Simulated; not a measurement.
# ThTe, HSE06: a self-consistent calculation at fixed positions

Program: an electronic-structure code (development build), plane waves with its own PAW datasets. The cell matches entry 1527468 of the Crystallography Open Database, at 0.980 times its volume per atom.

## Input

Lengths are in Å, energies in eV and positions fractional. Keys for the starting density, mixing and convergence are left out.

```yaml
crystal:
  lattice:
    - [3.797847, 0.0, 0.0]
    - [0.0, 3.797847, 0.0]
    - [0.0, 0.0, 3.797847]
  atoms:
    - { symbol: Th, position: [0.0, 0.0, 0.0] }
    - { symbol: Te, position: [0.5, 0.5, 0.5] }
kpoints:
  mp_grid: { grid: [3, 3, 3], shift: [0, 0, 0] }
magnetization:
  spin_polarized: false
scf:
  occupations: { method: fermi_dirac }
hamiltonian:
  pseudopotentials: { kind: paw }
  xc: hse06
basis:
  ecutwfc: 420
```

## Result

The hybrid ran on the mesh above. Its free energy and density were then corrected to a 5×5×5 mesh, by adding the change that a PBE run showed between the two meshes.

- Free energy: -20222.7622 eV per cell, -10111.3811 eV per atom (its zero depends on the PAW datasets)
- Valence electrons: 28
- k-points at the start of the run: 4
- Spin: not polarised

Electrons near each atom are the smooth valence density's integral over a sphere (radii in Å: Th 1.40, Te 1.40). The spheres may overlap, only waves up to 11 Å⁻¹ are summed, and the values aren't ionic charges.

| Atom | Electrons |
|---|---|
| Th 1 | 8.52 |
| Te 2 | 14.29 |

Long-wave Fourier components of the smooth valence density, as its integral over the cell times exp(-iG·r), in electrons:

| h k l | d, Å | Re | Im |
|---|---|---|---|
| 0 0 1 | 3.798 | -5.59 | 0.00 |
| 0 1 0 | 3.798 | -5.59 | 0.00 |
| 1 0 0 | 3.798 | -5.59 | 0.00 |
| 0 1 1 | 2.686 | 11.3 | 0.00 |
| 0 1 -1 | 2.686 | 11.3 | 0.00 |
| 1 0 1 | 2.686 | 11.3 | 0.00 |
| 1 0 -1 | 2.686 | 11.3 | 0.00 |
| 1 1 0 | 2.686 | 11.3 | 0.00 |
| 1 -1 0 | 2.686 | 11.3 | 0.00 |
| 1 1 1 | 2.193 | -5.27 | 0.00 |
| 1 1 -1 | 2.193 | -5.27 | 0.00 |
| 1 -1 1 | 2.193 | -5.27 | 0.00 |
| 1 -1 -1 | 2.193 | -5.27 | 0.00 |
| 0 0 2 | 1.899 | 6.35 | 0.00 |

This state isn't known to be the ground state.
